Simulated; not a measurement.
# Bi4O10Ge2, PBE: a self-consistent calculation at fixed positions

Program: an electronic-structure code (development build), plane waves with its own PAW datasets. The cell is strained, with displaced atoms. It was generated, and needn't be a real material.

## Input

Lengths are in Å, energies in eV and positions fractional. Keys for the starting density, mixing and convergence are left out.

```yaml
crystal:
  lattice:
    - [0.004482, 5.575601, -0.020036]
    - [8.037146, -2.781408, -0.095897]
    - [0.072688, 0.019609, -5.384759]
  atoms:
    - { symbol: Bi, position: [0.397441, 0.352044, 0.773945] }
    - { symbol: Bi, position: [0.634353, 0.668233, 0.259214] }
    - { symbol: Bi, position: [0.03041, 0.648116, 0.720004] }
    - { symbol: Bi, position: [0.934245, 0.337123, 0.230007] }
    - { symbol: O, position: [0.590948, 0.009923, 0.48038] }
    - { symbol: O, position: [0.406654, 0.003711, 0.958595] }
    - { symbol: O, position: [0.275578, 0.193716, 0.349647] }
    - { symbol: O, position: [0.715604, 0.810323, 0.831407] }
    - { symbol: O, position: [0.054242, 0.81351, 0.323312] }
    - { symbol: O, position: [0.934044, 0.183599, 0.829645] }
    - { symbol: Ge, position: [0.674044, 0.991125, 0.765639] }
    - { symbol: Ge, position: [0.310326, 0.004551, 0.299508] }
    - { symbol: O, position: [0.74856, 0.511444, 0.535299] }
    - { symbol: O, position: [0.260002, 0.474817, 0.036213] }
    - { symbol: O, position: [0.229512, 0.504788, 0.512277] }
    - { symbol: O, position: [0.764356, 0.511139, 0.036813] }
kpoints:
  mp_grid: { grid: [4, 3, 4], shift: [0.0, 0.0, 0.5] }
magnetization:
  spin_polarized: false
scf:
  occupations: { method: fermi_dirac }
  lower_state_search: "off"
hamiltonian:
  pseudopotentials: { kind: paw }
  xc: pbe
basis:
  ecutwfc: 420
```

## Result

- Free energy: -63846.0717 eV per cell, -3990.3795 eV per atom (its zero depends on the PAW datasets)
- Energy extrapolated to zero smearing: -63846.0717 eV per cell
- Valence electrons: 148
- k-points at the start of the run: 24
- Spin: not polarised

Electrons near each atom are the smooth valence density's integral over a sphere (radii in Å: Bi 1.40, O 0.95, Ge 1.40). The spheres may overlap, only waves up to 11 Å⁻¹ are summed, and the values aren't ionic charges.

| Atom | Electrons |
|---|---|
| Bi 1 | 12.70 |
| Bi 2 | 12.71 |
| Bi 3 | 12.97 |
| Bi 4 | 12.70 |
| O 5 | 5.90 |
| O 6 | 5.69 |
| O 7 | 5.70 |
| O 8 | 5.77 |
| O 9 | 5.70 |
| O 10 | 5.63 |
| Ge 11 | 15.34 |
| Ge 12 | 14.46 |
| O 13 | 5.82 |
| O 14 | 5.75 |
| O 15 | 5.65 |
| O 16 | 5.73 |

Long-wave Fourier components of the smooth valence density, as the integral over the cell of the density times exp(-iG·r), in electrons:

| h k l | d, Å | Re | Im |
|---|---|---|---|
| 0 1 0 | 8.037 | -6.21 | 0.12 |
| 0 0 1 | 5.383 | -2.68 | 0.51 |
| 1 0 0 | 5.270 | -4.99 | 3.86 |
| 1 -1 0 | 5.265 | -3.43 | -2.51 |
| 0 1 1 | 4.529 | -2.97 | -3.79 |
| 0 1 -1 | 4.418 | -1.71 | -4.74 |
| 0 2 0 | 4.019 | 21.7 | -0.13 |
| 1 1 0 | 3.866 | -31.6 | -0.35 |
| 1 -2 0 | 3.861 | -26.7 | -0.53 |
| 1 0 1 | 3.796 | -12.6 | 2.36 |
| 1 -1 -1 | 3.768 | 17.2 | 8.59 |
| 1 -1 1 | 3.760 | -11.4 | 6.23 |
| 1 0 -1 | 3.737 | 10.6 | 7.89 |
| 0 2 1 | 3.262 | -2.57 | 10.5 |

This state isn't known to be the ground state.
